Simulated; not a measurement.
# Sn4Sb2Ta10, LDA: a self-consistent calculation at fixed positions

Program: an electronic-structure code (development build), plane waves with its own PAW datasets. The cell is a known structure type with other elements put in, at an estimated volume. It was generated, and needn't be a real material.

## Input

Lengths are in Å, energies in eV and positions fractional. Keys for the starting density, mixing and convergence are left out.

```yaml
crystal:
  lattice:
    - [0.0, 0.0, 5.327868]
    - [5.447249, -5.447249, 2.663934]
    - [5.447249, 5.447249, -2.663934]
  atoms:
    - { symbol: Sn, position: [0.668, 0.5, 0.836] }
    - { symbol: Sn, position: [0.168, 0.164, 0.5] }
    - { symbol: Sn, position: [0.332, 0.5, 0.164] }
    - { symbol: Sn, position: [0.832, 0.836, 0.5] }
    - { symbol: Sb, position: [0.25, 0.0, 0.0] }
    - { symbol: Sb, position: [0.75, 0.0, 0.0] }
    - { symbol: Ta, position: [0.75, 0.5, 0.5] }
    - { symbol: Ta, position: [0.25, 0.5, 0.5] }
    - { symbol: Ta, position: [0.2204, 0.852, 0.2928] }
    - { symbol: Ta, position: [0.0724, 0.7072, 0.852] }
    - { symbol: Ta, position: [0.7796, 0.148, 0.7072] }
    - { symbol: Ta, position: [0.9276, 0.2928, 0.148] }
    - { symbol: Ta, position: [0.2796, 0.2928, 0.852] }
    - { symbol: Ta, position: [0.4276, 0.852, 0.7072] }
    - { symbol: Ta, position: [0.7204, 0.7072, 0.148] }
    - { symbol: Ta, position: [0.5724, 0.148, 0.2928] }
kpoints:
  mp_grid: { grid: [4, 3, 3], shift: [0.5, 0.5, 0.5] }
magnetization:
  spin_polarized: false
scf:
  occupations: { method: fermi_dirac, width: 0.0267 }
  lower_state_search: "off"
hamiltonian:
  pseudopotentials: { kind: paw }
  xc: lda
basis:
  ecutwfc: 420
```

## Result

- Free energy: -133013.5479 eV per cell, -8313.3467 eV per atom (its zero depends on the PAW datasets)
- Energy extrapolated to zero smearing: -133013.5336 eV per cell
- Valence electrons: 216
- k-points at the start of the run: 12
- Spin: not polarised

Electrons near each atom are the smooth valence density's integral over a sphere (radii in Å: Sn 1.40, Sb 1.40, Ta 1.40). The spheres may overlap, only waves up to 11 Å⁻¹ are summed, and the values aren't ionic charges.

| Atom | Electrons |
|---|---|
| Sn 1 | 12.57 |
| Sn 2 | 12.57 |
| Sn 3 | 12.57 |
| Sn 4 | 12.57 |
| Sb 5 | 13.68 |
| Sb 6 | 13.68 |
| Ta 7 | 11.24 |
| Ta 8 | 11.24 |
| Ta 9 | 11.12 |
| Ta 10 | 11.12 |
| Ta 11 | 11.12 |
| Ta 12 | 11.12 |
| Ta 13 | 11.12 |
| Ta 14 | 11.12 |
| Ta 15 | 11.12 |
| Ta 16 | 11.12 |

Long-wave Fourier components of the smooth valence density, as its integral over the cell times exp(-iG·r), in electrons:

| h k l | d, Å | Re | Im |
|---|---|---|---|
| 0 0 1 | 7.704 | 7.00 | 0.00 |
| 0 1 0 | 7.704 | 7.00 | 0.00 |
| 0 1 1 | 5.447 | 8.54 | 0.00 |
| 0 1 -1 | 5.447 | 8.54 | 0.00 |
| 0 0 2 | 3.852 | 9.89 | 0.00 |
| 0 2 0 | 3.852 | 9.89 | 0.00 |
| 1 0 1 | 3.595 | -8.52 | 0.00 |
| 1 0 -2 | 3.595 | 8.52 | 0.00 |
| 1 1 1 | 3.595 | 8.52 | 0.00 |
| 1 1 -2 | 3.595 | -8.52 | 0.00 |
| 1 2 0 | 3.595 | -8.52 | 0.00 |
| 1 2 -1 | 3.595 | 8.52 | 0.00 |
| 1 -1 0 | 3.595 | 8.52 | 0.00 |
| 1 -1 -1 | 3.595 | -8.52 | 0.00 |

This state isn't known to be the ground state.
